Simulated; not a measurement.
# Ba2Zn4O4, PBE: a self-consistent calculation at fixed positions

Program: an electronic-structure code (development build), plane waves with its own PAW datasets. The cell is a known structure type with other elements put in, then strained and with its atoms displaced. It was generated, and needn't be a real material.

## Input

Lengths are in Å, energies in eV and positions fractional. Keys for the starting density, mixing and convergence are left out.

```yaml
crystal:
  lattice:
    - [0.013363, 5.806517, 0.006475]
    - [5.709558, 0.013363, -0.028545]
    - [2.886563, 2.904246, -5.115701]
  atoms:
    - { symbol: Ba, position: [0.882435, 0.137483, 0.741812] }
    - { symbol: Ba, position: [0.134649, 0.864071, 0.245418] }
    - { symbol: Zn, position: [0.49223, 0.50773, 0.010486] }
    - { symbol: Zn, position: [0.508175, 0.988578, 0.500185] }
    - { symbol: Zn, position: [0.986538, 0.523043, 0.006068] }
    - { symbol: Zn, position: [0.493021, 0.49464, 0.51029] }
    - { symbol: O, position: [0.381166, 0.118301, 0.731172] }
    - { symbol: O, position: [0.122752, 0.367412, 0.239933] }
    - { symbol: O, position: [0.606906, 0.884681, 0.286438] }
    - { symbol: O, position: [0.877529, 0.622266, 0.764302] }
kpoints:
  mp_grid: { grid: [4, 4, 4], shift: [0.0, 0.0, 0.0] }
magnetization:
  spin_polarized: false
scf:
  occupations: { method: fermi_dirac }
  lower_state_search: "off"
hamiltonian:
  pseudopotentials: { kind: paw }
  xc: pbe
basis:
  ecutwfc: 420
```

## Result

- Free energy: -27445.4472 eV per cell, -2744.5447 eV per atom (its zero depends on the PAW datasets)
- Energy extrapolated to zero smearing: -27445.3815 eV per cell
- Valence electrons: 92
- k-points at the start of the run: 36
- Spin: not polarised

Electrons near each atom are the smooth valence density's integral over a sphere (radii in Å: Ba 1.40, Zn 1.40, O 0.95). The spheres may overlap, only waves up to 11 Å⁻¹ are summed, and the values aren't ionic charges.

| Atom | Electrons |
|---|---|
| Ba 1 | 7.41 |
| Ba 2 | 7.43 |
| Zn 3 | 11.57 |
| Zn 4 | 12.53 |
| Zn 5 | 11.81 |
| Zn 6 | 11.64 |
| O 7 | 5.68 |
| O 8 | 5.66 |
| O 9 | 5.78 |
| O 10 | 5.66 |

Long-wave Fourier components of the smooth valence density, as its integral over the cell times exp(-iG·r), in electrons:

| h k l | d, Å | Re | Im |
|---|---|---|---|
| 0 0 1 | 5.104 | -1.19 | -0.32 |
| 1 0 0 | 5.052 | -12.0 | -0.35 |
| 1 0 1 | 5.042 | 12.7 | -0.02 |
| 0 1 1 | 5.004 | -13.2 | 1.88 |
| 0 1 0 | 4.962 | -11.7 | 2.08 |
| 1 1 1 | 4.080 | 1.00 | 0.29 |
| 1 -1 0 | 4.062 | -1.78 | 0.00 |
| 1 1 2 | 3.196 | 10.3 | -1.36 |
| 1 -1 -1 | 3.192 | -10.4 | -3.96 |
| 1 1 0 | 3.179 | -10.9 | -0.02 |
| 1 -1 1 | 3.165 | 11.1 | -2.44 |
| 1 0 -1 | 2.939 | 23.1 | -0.24 |
| 0 1 2 | 2.936 | -23.6 | 5.40 |
| 1 0 2 | 2.933 | -23.7 | 1.64 |

This state isn't known to be the ground state.
